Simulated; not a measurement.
# B2P2, r2SCAN +U: a self-consistent calculation at fixed positions

Program: an electronic-structure code (development build), plane waves with its own PAW datasets. The cell is strained, with displaced atoms. It was generated, and needn't be a real material.

## Input

Lengths are in Å, energies in eV and positions fractional. Keys for the starting density, mixing and convergence are left out.

```yaml
crystal:
  lattice:
    - [-2.301587, 4.545167, 2.234531]
    - [2.284047, -0.034162, 2.285314]
    - [2.266398, 2.263246, -0.016513]
  atoms:
    - { symbol: B, position: [0.980841, 0.978595, 0.994711] }
    - { symbol: B, position: [0.498667, 0.48472, 0.977069] }
    - { symbol: P, position: [0.082111, 0.29728, 0.299471] }
    - { symbol: P, position: [0.635586, 0.821582, 0.277498] }
kpoints:
  mp_grid: { grid: [4, 6, 7], shift: [0.5, 0.0, 0.5] }
magnetization:
  spin_polarized: false
scf:
  occupations: { method: gaussian, width: 0.0612 }
  lower_state_search: "off"
hamiltonian:
  pseudopotentials: { kind: paw }
  xc: r2scan
  hubbard:
    projectors: all-electron-ortho-atomic
    sites: [{ species: P, l: p, u_eff: 5.89 }]
basis:
  ecutwfc: 500
```

## Result

- Free energy: -1823.4547 eV per cell, -455.8637 eV per atom (its zero depends on the PAW datasets)
- Energy extrapolated to zero smearing: -1823.4547 eV per cell
- Valence electrons: 16
- k-points at the start of the run: 84
- Spin: not polarised

Electrons near each atom are the smooth valence density's integral over a sphere (radii in Å: B 1.15, P 1.39). The spheres may overlap, only waves up to 11 Å⁻¹ are summed, and the values aren't ionic charges.

| Atom | Electrons |
|---|---|
| B 1 | 3.55 |
| B 2 | 3.06 |
| P 3 | 5.16 |
| P 4 | 5.36 |

Eigenvalues of the Hubbard occupation matrices (for one spin):

- P 3 3p: 0.51 0.53 0.55
- P 4 3p: 0.51 0.53 0.55

Long-wave Fourier components of the smooth valence density, as its integral over the cell times exp(-iG·r), in electrons:

| h k l | d, Å | Re | Im |
|---|---|---|---|
| 1 0 0 | 5.244 | 0.70 | 1.18 |
| 0 1 0 | 2.769 | 0.28 | -0.01 |
| 1 0 1 | 2.750 | 0.25 | -0.20 |
| 0 1 1 | 2.739 | 0.09 | -0.10 |
| 1 -1 0 | 2.661 | 3.19 | 2.40 |
| 0 0 1 | 2.634 | 1.77 | -2.36 |
| 2 0 0 | 2.622 | 2.76 | -2.07 |
| 1 1 1 | 2.608 | 1.57 | 3.01 |
| 1 1 0 | 2.281 | 0.26 | -0.46 |
| 1 -1 -1 | 2.280 | 0.06 | -0.09 |
| 2 0 1 | 2.276 | 0.07 | 0.42 |
| 2 -1 0 | 2.109 | -0.07 | 0.42 |
| 1 0 -1 | 2.091 | -0.12 | 0.32 |
| 2 1 1 | 2.070 | -0.28 | 0.31 |

This state isn't known to be the ground state.
